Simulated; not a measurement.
# Pd2LiSn, PBE with spin-orbit coupling: a self-consistent calculation at fixed positions

Program: an electronic-structure code (development build), plane waves with its own PAW datasets. The cell is a known structure type with other elements put in, then strained and with its atoms displaced. It was generated, and needn't be a real material.

## Input

Lengths are in Å, energies in eV and positions fractional. Keys for the starting density, mixing and convergence are left out.

```yaml
crystal:
  lattice:
    - [-0.112508, 3.047044, 3.115109]
    - [3.193277, -0.191653, 3.194254]
    - [3.108697, 3.041609, -0.107073]
  atoms:
    - { symbol: Pd, position: [0.157025, 0.266637, 0.229319], spin: 1, spin_axis: [0.71456, 0.69914, -0.02461] }
    - { symbol: Pd, position: [0.804987, 0.733988, 0.760587], spin: 1, spin_axis: [0.71456, 0.69914, -0.02461] }
    - { symbol: Li, position: [0.470827, 0.488307, 0.504468] }
    - { symbol: Sn, position: [0.038094, 0.964088, 0.976783] }
kpoints:
  mp_grid: { grid: [5, 5, 5], shift: [0.0, 0.0, 0.5] }
magnetization:
  noncollinear: true
  spin_orbit: true
scf:
  occupations: { method: fermi_dirac }
hamiltonian:
  pseudopotentials: { kind: paw_fr }
  xc: pbe
basis:
  ecutwfc: 420
```

## Result

- Free energy: -20182.4252 eV per cell, -5045.6063 eV per atom (its zero depends on the PAW datasets)
- Energy extrapolated to zero smearing: -20182.4002 eV per cell
- Valence electrons: 53
- k-points at the start of the run: 125
- Spin: spinor wavefunctions, with every site's spin moment under 0.01 μB

Electrons near each atom are the smooth valence density's integral over a sphere (radii in Å: Pd 1.40, Li 1.40, Sn 1.40). The spheres may overlap, only waves up to 11 Å⁻¹ are summed, and the values aren't ionic charges.

| Atom | Electrons |
|---|---|
| Pd 1 | 17.46 |
| Pd 2 | 17.46 |
| Li 3 | 2.99 |
| Sn 4 | 12.56 |

Long-wave Fourier components of the smooth valence density, as its integral over the cell times exp(-iG·r), in electrons:

| h k l | d, Å | Re | Im |
|---|---|---|---|
| 0 1 0 | 3.814 | 4.55 | 2.02 |
| 1 0 0 | 3.689 | 19.1 | -1.20 |
| 0 0 1 | 3.680 | 9.93 | 1.52 |
| 1 1 1 | 3.517 | -4.43 | -0.99 |
| 1 1 0 | 3.204 | -12.3 | -2.30 |
| 0 1 1 | 3.202 | -14.5 | 2.50 |
| 1 0 1 | 3.132 | -9.82 | -3.56 |
| 1 -1 0 | 2.312 | 22.2 | -0.81 |
| 0 1 -1 | 2.309 | 25.4 | 0.06 |
| 1 0 -1 | 2.278 | 23.6 | -0.56 |
| 1 2 1 | 2.252 | 23.3 | 4.96 |
| 2 1 1 | 2.176 | 16.8 | 2.63 |
| 1 1 2 | 2.172 | 20.9 | 4.42 |
| 0 2 1 | 1.966 | 4.25 | 2.74 |

This state isn't known to be the ground state.
